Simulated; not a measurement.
# GaAs, PBE: a self-consistent calculation at fixed positions

Program: an electronic-structure code (development build), plane waves with its own PAW datasets. The cell matches entry 9008845 of the Crystallography Open Database, at 0.971 times its volume per atom.

## Input

Lengths are in Å, energies in eV and positions fractional. Keys for the starting density, mixing and convergence are left out.

```yaml
crystal:
  lattice:
    - [0.0, 2.799258, 2.799258]
    - [2.799258, 0.0, 2.799258]
    - [2.799258, 2.799258, 0.0]
  atoms:
    - { symbol: Ga, position: [0.0, 0.0, 0.0] }
    - { symbol: As, position: [0.25, 0.25, 0.25] }
kpoints:
  mp_grid: { grid: [6, 6, 6], shift: [0.0, 0.0, 0.0] }
magnetization:
  spin_polarized: false
scf:
  occupations: { method: fermi_dirac }
  lower_state_search: "off"
hamiltonian:
  pseudopotentials: { kind: paw }
  xc: pbe
basis:
  ecutwfc: 420
```

## Result

- Free energy: -8639.7779 eV per cell, -4319.8889 eV per atom (its zero depends on the PAW datasets)
- Energy extrapolated to zero smearing: -8639.7777 eV per cell
- Valence electrons: 28
- k-points at the start of the run: 16
- Spin: not polarised

Electrons near each atom are the smooth valence density's integral over a sphere (radii in Å: Ga 1.40, As 1.40). The spheres may overlap, only waves up to 11 Å⁻¹ are summed, and the values aren't ionic charges.

| Atom | Electrons |
|---|---|
| Ga 1 | 12.22 |
| As 2 | 14.31 |

Long-wave Fourier components of the smooth valence density, as its integral over the cell times exp(-iG·r), in electrons:

| h k l | d, Å | Re | Im |
|---|---|---|---|
| 0 0 1 | 3.232 | 9.43 | -10.6 |
| 0 1 0 | 3.232 | 9.43 | -10.6 |
| 1 0 0 | 3.232 | 9.43 | -10.6 |
| 1 1 1 | 3.232 | 9.43 | 10.6 |
| 0 1 1 | 2.799 | -0.89 | 0.00 |
| 1 0 1 | 2.799 | -0.89 | 0.00 |
| 1 1 0 | 2.799 | -0.89 | 0.00 |
| 0 1 -1 | 1.979 | 13.9 | 0.00 |
| 1 0 -1 | 1.979 | 13.9 | 0.00 |
| 1 1 2 | 1.979 | 13.9 | 0.00 |
| 1 2 1 | 1.979 | 13.9 | 0.00 |
| 1 -1 0 | 1.979 | 13.9 | 0.00 |
| 2 1 1 | 1.979 | 13.9 | 0.00 |
| 0 1 2 | 1.688 | 5.96 | 5.85 |

This state isn't known to be the ground state.
